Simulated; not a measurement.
# Fe2Nb2O8, PBE +U: a self-consistent calculation at fixed positions

Program: an electronic-structure code (development build), plane waves with its own PAW datasets. The cell matches entry 2002235 of the Crystallography Open Database, at 1.028 times its volume per atom.

## Input

Lengths are in Å, energies in eV and positions fractional. Keys for the starting density, mixing and convergence are left out.

```yaml
crystal:
  lattice:
    - [5.03903173, 0.0, 0.0]
    - [0.0, 5.6598259, 0.0]
    - [-0.00490579, 0.0, 4.68068712]
  atoms:
    - { symbol: Fe, position: [0.25, 0.6687, 0.5], spin: 4.0 }
    - { symbol: Fe, position: [0.75, 0.3313, 0.5], spin: -4.0 }
    - { symbol: Nb, position: [0.25, 0.1824, 0.0], spin: 1.0 }
    - { symbol: Nb, position: [0.75, 0.8176, 0.0], spin: -1.0 }
    - { symbol: O, position: [0.919, 0.116, 0.767] }
    - { symbol: O, position: [0.581, 0.116, 0.233] }
    - { symbol: O, position: [0.081, 0.884, 0.233] }
    - { symbol: O, position: [0.419, 0.884, 0.767] }
    - { symbol: O, position: [0.418, 0.384, 0.738] }
    - { symbol: O, position: [0.082, 0.384, 0.262] }
    - { symbol: O, position: [0.582, 0.616, 0.262] }
    - { symbol: O, position: [0.918, 0.616, 0.738] }
kpoints:
  mp_grid: { grid: [4, 3, 4], shift: [0.0, 0.0, 0.5] }
magnetization:
  spin_polarized: true
scf:
  occupations: { method: fermi_dirac, width: 0.0294 }
hamiltonian:
  pseudopotentials: { kind: paw }
  xc: pbe
  hubbard:
    projectors: all-electron-ortho-atomic
    sites: [{ species: Fe, l: d, u_eff: 5.27 }]
basis:
  ecutwfc: 420
```

## Result

- Free energy: -22605.8000 eV per cell, -1883.8167 eV per atom (its zero depends on the PAW datasets)
- Energy extrapolated to zero smearing: -22605.8000 eV per cell
- Valence electrons: 106
- k-points at the start of the run: 16
- Spin: collinear
- Total spin moment of the cell: about 0.0 μB

Electrons near each atom are the smooth valence density's integral over a sphere (radii in Å: Fe 1.40, Nb 1.40, O 0.95). The spheres may overlap, only waves up to 11 Å⁻¹ are summed, and the values aren't ionic charges. The spin moments are the program's own, from other spheres that don't overlap.

| Atom | Electrons | Spin moment, μB |
|---|---|---|
| Fe 1 | 15.62 | 3.91 |
| Fe 2 | 15.62 | -3.91 |
| Nb 3 | 11.96 | -0.01 |
| Nb 4 | 11.96 | 0.01 |
| O 5 | 5.75 | -0.09 |
| O 6 | 5.75 | -0.09 |
| O 7 | 5.75 | 0.09 |
| O 8 | 5.75 | 0.09 |
| O 9 | 5.77 | -0.02 |
| O 10 | 5.77 | -0.02 |
| O 11 | 5.77 | 0.02 |
| O 12 | 5.77 | 0.02 |

Long-wave Fourier components of the smooth valence density, as its integral over the cell times exp(-iG·r), in electrons:

| h k l | d, Å | Re | Im |
|---|---|---|---|
| 0 1 0 | 5.660 | -5.17 | 0.00 |
| 0 0 1 | 4.681 | -7.23 | 0.00 |
| 1 1 0 | 3.764 | 6.68 | 0.00 |
| 1 -1 0 | 3.764 | -6.68 | 0.00 |
| 0 1 1 | 3.607 | 20.9 | 0.00 |
| 0 1 -1 | 3.607 | 20.9 | 0.00 |
| 1 1 -1 | 2.934 | -29.7 | 0.00 |
| 1 -1 -1 | 2.934 | 29.7 | 0.00 |
| 1 1 1 | 2.932 | -29.7 | 0.00 |
| 1 -1 1 | 2.932 | 29.7 | 0.00 |
| 0 2 0 | 2.830 | -15.6 | 0.00 |
| 2 0 0 | 2.519 | -14.3 | 0.00 |
| 1 2 0 | 2.467 | -9.65 | 0.00 |
| 1 -2 0 | 2.467 | 9.65 | 0.00 |

This state isn't known to be the ground state.
